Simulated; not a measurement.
# Ag2Sc2, HSE06: a self-consistent calculation at fixed positions

Program: an electronic-structure code (development build), plane waves with its own PAW datasets. The cell is a known structure type with other elements put in, then strained and with its atoms displaced. It was generated, and needn't be a real material.

## Input

Lengths are in Å, energies in eV and positions fractional. Keys for the starting density, mixing and convergence are left out.

```yaml
crystal:
  lattice:
    - [3.79199, -0.011086, -0.11057]
    - [1.911592, -5.579101, -0.128678]
    - [0.126017, -0.059456, -4.402555]
  atoms:
    - { symbol: Ag, position: [0.428078, 0.141344, 0.998572] }
    - { symbol: Ag, position: [0.57733, 0.851059, 0.50213] }
    - { symbol: Sc, position: [0.150226, 0.680902, 0.990468] }
    - { symbol: Sc, position: [0.827296, 0.33474, 0.489927] }
kpoints:
  mp_grid: { grid: [4, 2, 3], shift: [0, 0, 0] }
magnetization:
  spin_polarized: false
scf:
  occupations: { method: fermi_dirac, width: 0.0141 }
hamiltonian:
  pseudopotentials: { kind: paw }
  xc: hse06
basis:
  ecutwfc: 420
```

## Result

The hybrid ran on the mesh above. Its free energy and density were then corrected to a 5×3×4 mesh, by adding the change that a PBE run showed between the two meshes.

- Free energy: -19459.7934 eV per cell, -4864.9483 eV per atom (its zero depends on the PAW datasets)
- Valence electrons: 60
- k-points at the start of the run: 14
- Spin: not polarised

Electrons near each atom are the smooth valence density's integral over a sphere (radii in Å: Ag 1.40, Sc 1.40). The spheres may overlap, only waves up to 11 Å⁻¹ are summed, and the values aren't ionic charges.

| Atom | Electrons |
|---|---|
| Ag 1 | 18.15 |
| Ag 2 | 18.18 |
| Sc 3 | 9.21 |
| Sc 4 | 9.20 |

Long-wave Fourier components of the smooth valence density, as its integral over the cell times exp(-iG·r), in electrons:

| h k l | d, Å | Re | Im |
|---|---|---|---|
| 0 1 0 | 5.572 | 12.1 | 0.91 |
| 0 0 1 | 4.396 | 0.01 | 0.32 |
| 1 1 0 | 3.591 | -18.5 | -0.03 |
| 1 0 0 | 3.581 | -17.8 | 0.96 |
| 0 1 1 | 3.496 | 0.31 | -9.60 |
| 0 1 -1 | 3.408 | 1.92 | -10.0 |
| 1 1 1 | 2.871 | -0.89 | 20.3 |
| 1 0 1 | 2.841 | 1.07 | -21.0 |
| 0 2 0 | 2.786 | -12.6 | 0.36 |
| 1 0 -1 | 2.716 | -0.07 | -19.9 |
| 1 1 -1 | 2.699 | 0.27 | 19.8 |
| 1 2 0 | 2.658 | -15.9 | 0.16 |
| 1 -1 0 | 2.646 | -15.2 | -1.15 |
| 0 2 1 | 2.382 | 0.61 | -28.0 |

This state isn't known to be the ground state.
